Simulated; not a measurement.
# P2Ir2Ba, revPBE: a self-consistent calculation at fixed positions

Program: an electronic-structure code (development build), plane waves with its own PAW datasets. The cell is strained, with displaced atoms. It was generated, and needn't be a real material.

## Input

Lengths are in Å, energies in eV and positions fractional. Keys for the starting density, mixing and convergence are left out.

```yaml
crystal:
  lattice:
    - [-0.031887, 4.012849, -0.02271]
    - [3.976373, -0.031887, -0.006375]
    - [1.982399, 2.026659, -6.319088]
  atoms:
    - { symbol: P, position: [0.347898, 0.355691, 0.299302] }
    - { symbol: P, position: [0.638048, 0.658735, 0.702471] }
    - { symbol: Ir, position: [0.756312, 0.265078, 0.502718] }
    - { symbol: Ir, position: [0.253068, 0.750631, 0.500476] }
    - { symbol: Ba, position: [0.004087, 0.994846, 0.999845] }
kpoints:
  mp_grid: { grid: [5, 5, 3], shift: [0.5, 0.5, 0.0] }
magnetization:
  spin_polarized: false
scf:
  occupations: { method: fermi_dirac }
  lower_state_search: "off"
hamiltonian:
  pseudopotentials: { kind: paw }
  xc: revpbe
basis:
  ecutwfc: 420
```

## Result

- Free energy: -31366.3816 eV per cell, -6273.2763 eV per atom (its zero depends on the PAW datasets)
- Energy extrapolated to zero smearing: -31366.3413 eV per cell
- Valence electrons: 54
- k-points at the start of the run: 38
- Spin: not polarised

Electrons near each atom are the smooth valence density's integral over a sphere (radii in Å: P 1.39, Ir 1.40, Ba 1.40). The spheres may overlap, only waves up to 11 Å⁻¹ are summed, and the values aren't ionic charges.

| Atom | Electrons |
|---|---|
| P 1 | 5.10 |
| P 2 | 5.12 |
| Ir 3 | 16.29 |
| Ir 4 | 16.29 |
| Ba 5 | 7.40 |

Long-wave Fourier components of the smooth valence density, as its integral over the cell times exp(-iG·r), in electrons:

| h k l | d, Å | Re | Im |
|---|---|---|---|
| 0 0 1 | 6.304 | -24.7 | 0.32 |
| 1 0 1 | 3.836 | 1.44 | -0.22 |
| 1 0 0 | 3.811 | 1.86 | -0.28 |
| 0 1 1 | 3.796 | 2.93 | 0.26 |
| 0 1 0 | 3.788 | 0.68 | 0.36 |
| 0 0 2 | 3.152 | 21.1 | -0.37 |
| 1 0 2 | 2.919 | 6.77 | 0.00 |
| 0 1 2 | 2.893 | 4.97 | 0.02 |
| 1 0 -1 | 2.886 | 6.00 | 0.06 |
| 0 1 -1 | 2.884 | 6.84 | -0.05 |
| 1 -1 0 | 2.847 | -12.7 | -0.25 |
| 1 1 1 | 2.802 | -12.4 | 1.67 |
| 1 -1 1 | 2.600 | 18.8 | -0.05 |
| 1 -1 -1 | 2.589 | 18.8 | 0.29 |

This state isn't known to be the ground state.
